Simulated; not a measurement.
# CH4, PBE: a self-consistent calculation at fixed positions

Program: an electronic-structure code (development build), plane waves with its own PAW datasets. The system is an isolated atom, molecule or cluster in a periodic box.

## Input

Lengths are in Å, energies in eV and positions fractional. Keys for the starting density, mixing and convergence are left out.

```yaml
crystal:
  lattice:
    - [10.305122, 0.0, 0.0]
    - [0.0, 10.249869, 0.0]
    - [0.0, 0.0, 9.953879]
  atoms:
    - { symbol: C, position: [0.488885205, 0.500312537, 0.489093606] }
    - { symbol: H, position: [0.460520898, 0.580705689, 0.446714774] }
    - { symbol: H, position: [0.518160281, 0.419294311, 0.431762534] }
    - { symbol: H, position: [0.41704618, 0.467089288, 0.568237466] }
    - { symbol: H, position: [0.58295382, 0.523100973, 0.549941928] }
kpoints:
  mp_grid: { grid: [1, 1, 1], shift: [0.0, 0.0, 0.0] }
magnetization:
  spin_polarized: false
scf:
  occupations: { method: fermi_dirac }
  lower_state_search: "off"
hamiltonian:
  pseudopotentials: { kind: paw }
  xc: pbe
basis:
  ecutwfc: 420
```

## Result

- Free energy: -315.1943 eV per cell, -63.0389 eV per atom (its zero depends on the PAW datasets)
- Energy extrapolated to zero smearing: -315.1943 eV per cell
- Valence electrons: 8
- k-points at the start of the run: 1
- Spin: not polarised

Electrons near each atom are the smooth valence density's integral over a sphere (radii in Å: C 1.06, H 0.66). The spheres may overlap, only waves up to 11 Å⁻¹ are summed, and the values aren't ionic charges.

| Atom | Electrons |
|---|---|
| C 1 | 4.65 |
| H 2 | 1.03 |
| H 3 | 0.92 |
| H 4 | 0.82 |
| H 5 | 0.79 |

Long-wave Fourier components of the smooth valence density, as its integral over the cell times exp(-iG·r), in electrons:

| h k l | d, Å | Re | Im |
|---|---|---|---|
| 1 0 0 | 10.305 | -7.38 | -0.40 |
| 0 1 0 | 10.250 | -7.41 | -0.05 |
| 0 0 1 | 9.954 | -7.37 | -0.28 |
| 1 1 0 | 7.267 | 6.83 | 0.41 |
| 1 -1 0 | 7.267 | 6.85 | 0.31 |
| 1 0 1 | 7.159 | 6.81 | 0.69 |
| 1 0 -1 | 7.159 | 6.82 | 0.02 |
| 0 1 1 | 7.141 | 6.84 | 0.23 |
| 0 1 -1 | 7.141 | 6.85 | -0.18 |
| 1 1 1 | 5.869 | -6.30 | -0.71 |
| 1 1 -1 | 5.869 | -6.33 | 0.01 |
| 1 -1 1 | 5.869 | -6.34 | -0.47 |
| 1 -1 -1 | 5.869 | -6.32 | -0.14 |
| 2 0 0 | 5.153 | 5.81 | 0.68 |

This state isn't known to be the ground state.
